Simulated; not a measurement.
# Sr2H2I2, r2SCAN with spin-orbit coupling: a self-consistent calculation at fixed positions

Program: an electronic-structure code (development build), plane waves with its own PAW datasets. The cell is strained, with displaced atoms. It was generated, and needn't be a real material.

## Input

Lengths are in Å, energies in eV and positions fractional. Keys for the starting density, mixing and convergence are left out.

```yaml
crystal:
  lattice:
    - [4.506087, 0.000127, -9.6e-05]
    - [0.000127, 4.50574, -0.000261]
    - [-0.000186, -0.000505, 8.710638]
  atoms:
    - { symbol: Sr, position: [0.013709, 0.482882, 0.204009] }
    - { symbol: Sr, position: [0.515561, 0.984348, 0.803266] }
    - { symbol: H, position: [0.021856, 0.006686, 0.000116] }
    - { symbol: H, position: [0.482563, 0.522222, 0.000665] }
    - { symbol: I, position: [0.005076, 0.499878, 0.705202] }
    - { symbol: I, position: [0.515067, 0.012471, 0.310083] }
kpoints:
  mp_grid: { grid: [4, 4, 2], shift: [0.5, 0.5, 0.5] }
magnetization:
  noncollinear: true
  spin_orbit: true
scf:
  occupations: { method: gaussian, width: 0.2689 }
hamiltonian:
  pseudopotentials: { kind: paw_fr }
  xc: r2scan
basis:
  ecutwfc: 500
```

## Result

- Free energy: -22172.4451 eV per cell, -3695.4075 eV per atom (its zero depends on the PAW datasets)
- Energy extrapolated to zero smearing: -22172.4451 eV per cell
- Valence electrons: 56
- k-points at the start of the run: 16
- Spin: spinor wavefunctions, with every site's spin moment under 0.01 μB

Electrons near each atom are the smooth valence density's integral over a sphere (radii in Å: Sr 1.40, H 0.66, I 1.40). The spheres may overlap, only waves up to 11 Å⁻¹ are summed, and the values aren't ionic charges.

| Atom | Electrons |
|---|---|
| Sr 1 | 7.94 |
| Sr 2 | 7.94 |
| H 3 | 0.60 |
| H 4 | 0.60 |
| I 5 | 15.19 |
| I 6 | 15.18 |

Long-wave Fourier components of the smooth valence density, as its integral over the cell times exp(-iG·r), in electrons:

| h k l | d, Å | Re | Im |
|---|---|---|---|
| 0 0 1 | 8.711 | -2.70 | 0.37 |
| 1 0 0 | 4.506 | 0.05 | 0.67 |
| 0 1 0 | 4.506 | -0.02 | -1.02 |
| 0 0 2 | 4.355 | -28.8 | 2.43 |
| 1 0 -1 | 4.002 | 0.43 | -12.6 |
| 0 1 -1 | 4.002 | 1.27 | 12.6 |
| 1 0 1 | 4.002 | 1.26 | 11.6 |
| 0 1 1 | 4.002 | -2.95 | -11.7 |
| 1 1 0 | 3.186 | -29.2 | 1.88 |
| 1 -1 0 | 3.186 | -29.2 | 2.55 |
| 1 0 -2 | 3.132 | -0.14 | 17.8 |
| 0 1 -2 | 3.132 | 1.53 | -17.7 |
| 1 0 2 | 3.132 | -2.92 | -19.1 |
| 0 1 2 | 3.131 | 1.50 | 19.2 |

This state isn't known to be the ground state.
